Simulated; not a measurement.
# KCrF6Cs2, PBE: a self-consistent calculation at fixed positions

Program: an electronic-structure code (development build), plane waves with its own PAW datasets. The cell is strained, with displaced atoms. It was generated, and needn't be a real material.

## Input

Lengths are in Å, energies in eV and positions fractional. Keys for the starting density, mixing and convergence are left out.

```yaml
crystal:
  lattice:
    - [0.096378, 4.573044, 4.419335]
    - [4.44921, 0.141832, 4.373881]
    - [4.464454, 4.542834, 0.126588]
  atoms:
    - { symbol: K, position: [0.496218, 0.468217, 0.453126] }
    - { symbol: Cr, position: [0.990164, 0.047065, 0.983862] }
    - { symbol: F, position: [0.782272, 0.254239, 0.222417] }
    - { symbol: F, position: [0.235164, 0.788833, 0.206667] }
    - { symbol: F, position: [0.251053, 0.784128, 0.75301] }
    - { symbol: F, position: [0.802754, 0.200197, 0.750357] }
    - { symbol: F, position: [0.236918, 0.237738, 0.767555] }
    - { symbol: F, position: [0.755768, 0.787842, 0.204475] }
    - { symbol: Cs, position: [0.250617, 0.291602, 0.206181] }
    - { symbol: Cs, position: [0.766653, 0.735751, 0.765792] }
kpoints:
  mp_grid: { grid: [4, 4, 4], shift: [0.0, 0.0, 0.0] }
magnetization:
  spin_polarized: false
scf:
  occupations: { method: fermi_dirac }
  lower_state_search: "off"
hamiltonian:
  pseudopotentials: { kind: paw }
  xc: pbe
basis:
  ecutwfc: 420
```

## Result

- Free energy: -21114.3495 eV per cell, -2111.4350 eV per atom (its zero depends on the PAW datasets)
- Energy extrapolated to zero smearing: -21114.1434 eV per cell
- Valence electrons: 83
- k-points at the start of the run: 36
- Spin: not polarised

Electrons near each atom are the smooth valence density's integral over a sphere (radii in Å: K 1.40, Cr 1.40, F 0.96, Cs 1.40). The spheres may overlap, only waves up to 11 Å⁻¹ are summed, and the values aren't ionic charges.

| Atom | Electrons |
|---|---|
| K 1 | 8.26 |
| Cr 2 | 13.53 |
| F 3 | 6.76 |
| F 4 | 6.69 |
| F 5 | 6.66 |
| F 6 | 6.69 |
| F 7 | 6.74 |
| F 8 | 6.66 |
| Cs 9 | 6.72 |
| Cs 10 | 6.72 |

Long-wave Fourier components of the smooth valence density, as its integral over the cell times exp(-iG·r), in electrons:

| h k l | d, Å | Re | Im |
|---|---|---|---|
| 1 1 1 | 5.230 | 7.05 | -5.05 |
| 1 0 0 | 5.081 | 9.91 | 0.02 |
| 0 0 1 | 5.033 | 12.5 | -0.12 |
| 0 1 0 | 5.013 | 9.01 | -4.60 |
| 1 0 1 | 4.483 | 20.4 | 4.42 |
| 0 1 1 | 4.407 | 18.9 | 3.72 |
| 1 1 0 | 4.330 | 19.6 | -2.89 |
| 1 1 2 | 3.182 | 8.79 | 3.90 |
| 2 1 1 | 3.177 | 9.54 | -1.33 |
| 1 2 1 | 3.117 | 8.14 | 3.09 |
| 1 -1 0 | 3.105 | 10.5 | 5.07 |
| 1 0 -1 | 3.062 | 9.70 | -2.74 |
| 0 1 -1 | 3.056 | 9.97 | -4.52 |
| 2 1 2 | 2.744 | 2.41 | -3.84 |

This state isn't known to be the ground state.
